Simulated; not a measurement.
# SbScF2, PBE: a self-consistent calculation at fixed positions

Program: an electronic-structure code (development build), plane waves with its own PAW datasets. The cell is a known structure type with other elements put in, then strained and with its atoms displaced. It was generated, and needn't be a real material.

## Input

Lengths are in Å, energies in eV and positions fractional. Keys for the starting density, mixing and convergence are left out.

```yaml
crystal:
  lattice:
    - [3.337605, -0.051449, 0.006647]
    - [-1.713358, 2.904587, -0.017796]
    - [0.04109, -1.947864, 5.691573]
  atoms:
    - { symbol: Sb, position: [0.477418, 0.969088, 0.501036] }
    - { symbol: Sc, position: [0.991936, 0.016205, 0.007289] }
    - { symbol: F, position: [0.217943, 0.510087, 0.793593] }
    - { symbol: F, position: [0.746397, 0.47618, 0.218461] }
kpoints:
  mp_grid: { grid: [6, 7, 3], shift: [0.5, 0.5, 0.5] }
magnetization:
  spin_polarized: false
scf:
  occupations: { method: methfessel_paxton, width: 0.0284 }
  lower_state_search: "off"
hamiltonian:
  pseudopotentials: { kind: paw }
  xc: pbe
basis:
  ecutwfc: 420
```

## Result

- Free energy: -10237.0189 eV per cell, -2559.2547 eV per atom (its zero depends on the PAW datasets)
- Energy extrapolated to zero smearing: -10237.0189 eV per cell
- Valence electrons: 40
- k-points at the start of the run: 63
- Spin: not polarised

Electrons near each atom are the smooth valence density's integral over a sphere (radii in Å: Sb 1.40, Sc 1.40, F 0.96). The spheres may overlap, only waves up to 11 Å⁻¹ are summed, and the values aren't ionic charges.

| Atom | Electrons |
|---|---|
| Sb 1 | 13.07 |
| Sc 2 | 9.66 |
| F 3 | 6.75 |
| F 4 | 6.76 |

Long-wave Fourier components of the smooth valence density, as its integral over the cell times exp(-iG·r), in electrons:

| h k l | d, Å | Re | Im |
|---|---|---|---|
| 0 0 1 | 5.682 | -0.56 | -0.45 |
| 1 -1 0 | 2.880 | -4.52 | 1.26 |
| 0 1 -1 | 2.842 | -3.58 | -2.13 |
| 0 0 2 | 2.841 | 5.13 | 0.03 |
| 1 0 0 | 2.809 | -1.39 | -0.80 |
| 1 -1 1 | 2.775 | 3.84 | -0.16 |
| 0 1 0 | 2.718 | 3.57 | 0.52 |
| 1 0 -1 | 2.703 | 4.16 | 0.29 |
| 1 -1 -1 | 2.403 | 20.6 | 1.59 |
| 0 1 -2 | 2.396 | 20.8 | 2.45 |
| 1 0 1 | 2.366 | 21.3 | 1.67 |
| 1 -1 2 | 2.229 | -4.35 | 0.74 |
| 0 1 1 | 2.188 | -4.76 | -1.90 |
| 1 0 -2 | 2.188 | -6.39 | -1.22 |

This state isn't known to be the ground state.
